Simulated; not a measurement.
# I4Al4La6, a composed functional: a self-consistent calculation at fixed positions

Program: an electronic-structure code (development build), plane waves with its own PAW datasets. The cell is a slab in vacuum. It was generated, and needn't be a real material.

## Input

Lengths are in Å, energies in eV and positions fractional. Keys for the starting density, mixing and convergence are left out.

```yaml
crystal:
  lattice:
    - [4.530214, 0.0, 0.0]
    - [2.224356, 11.238801, 0.0]
    - [0.0, 0.0, 24.38742356]
  atoms:
    - { symbol: I, position: [0.761962, 0.434771, 0.62498369] }
    - { symbol: I, position: [0.888713, 0.119358, 0.63619838] }
    - { symbol: Al, position: [0.102892, 0.680315, 0.4836224] }
    - { symbol: Al, position: [0.146151, 0.544505, 0.39465888] }
    - { symbol: La, position: [0.726397, 0.459188, 0.48624147] }
    - { symbol: La, position: [0.558262, 0.760131, 0.38802604] }
    - { symbol: La, position: [0.178644, 0.641859, 0.61127099] }
    - { symbol: La, position: [0.511954, 0.894304, 0.6514597] }
    - { symbol: La, position: [0.97052, 0.973302, 0.50981393] }
    - { symbol: La, position: [0.316847, 0.246718, 0.36304072] }
    - { symbol: I, position: [0.355533, 0.221563, 0.5029926] }
    - { symbol: I, position: [0.934847, 0.00388, 0.38238584] }
    - { symbol: Al, position: [0.578717, 0.766478, 0.52575747] }
    - { symbol: Al, position: [0.710025, 0.453149, 0.3485403] }
kpoints:
  mp_grid: { grid: [4, 2, 1], shift: [0.5, 0.5, 0.0] }
magnetization:
  spin_polarized: false
scf:
  occupations: { method: fermi_dirac, width: 0.0179 }
  lower_state_search: "off"
hamiltonian:
  pseudopotentials: { kind: paw }
  xc: { exchange: b88, correlation: lda }
efield:
  axis: 3
  dipole_correction: true
basis:
  ecutwfc: 420
```

## Result

- Free energy: -70641.2594 eV per cell, -5045.8042 eV per atom (its zero depends on the PAW datasets)
- Energy extrapolated to zero smearing: -70641.2513 eV per cell
- Valence electrons: 146
- k-points at the start of the run: 4
- Spin: not polarised

Electrons near each atom are the smooth valence density's integral over a sphere (radii in Å: I 1.40, Al 1.40, La 1.40). The spheres may overlap, only waves up to 11 Å⁻¹ are summed, and the values aren't ionic charges.

| Atom | Electrons |
|---|---|
| I 1 | 15.18 |
| I 2 | 15.15 |
| Al 3 | 2.15 |
| Al 4 | 2.08 |
| La 5 | 8.19 |
| La 6 | 8.20 |
| La 7 | 8.22 |
| La 8 | 8.17 |
| La 9 | 8.19 |
| La 10 | 8.17 |
| I 11 | 15.17 |
| I 12 | 15.19 |
| Al 13 | 2.09 |
| Al 14 | 1.94 |

Long-wave Fourier components of the smooth valence density, as the integral over the cell of the density times exp(-iG·r), in electrons:

| h k l | d, Å | Re | Im |
|---|---|---|---|
| 0 0 1 | 24.387 | -113 | 9.90 |
| 0 0 2 | 12.194 | 39.6 | -11.1 |
| 0 1 0 | 11.239 | 12.4 | -15.7 |
| 0 1 1 | 10.207 | -7.00 | 7.85 |
| 0 1 -1 | 10.207 | -9.45 | 18.2 |
| 0 1 2 | 8.264 | -4.34 | 3.13 |
| 0 1 -2 | 8.264 | 2.57 | -17.7 |
| 0 0 3 | 8.129 | 24.9 | 2.52 |
| 0 1 3 | 6.587 | 12.4 | -8.75 |
| 0 1 -3 | 6.587 | 2.56 | 15.6 |
| 0 0 4 | 6.097 | -43.0 | 8.38 |
| 0 2 0 | 5.619 | 10.6 | -3.39 |
| 0 2 1 | 5.476 | -4.23 | 9.25 |
| 0 2 -1 | 5.476 | -9.14 | -2.96 |

This state isn't known to be the ground state.
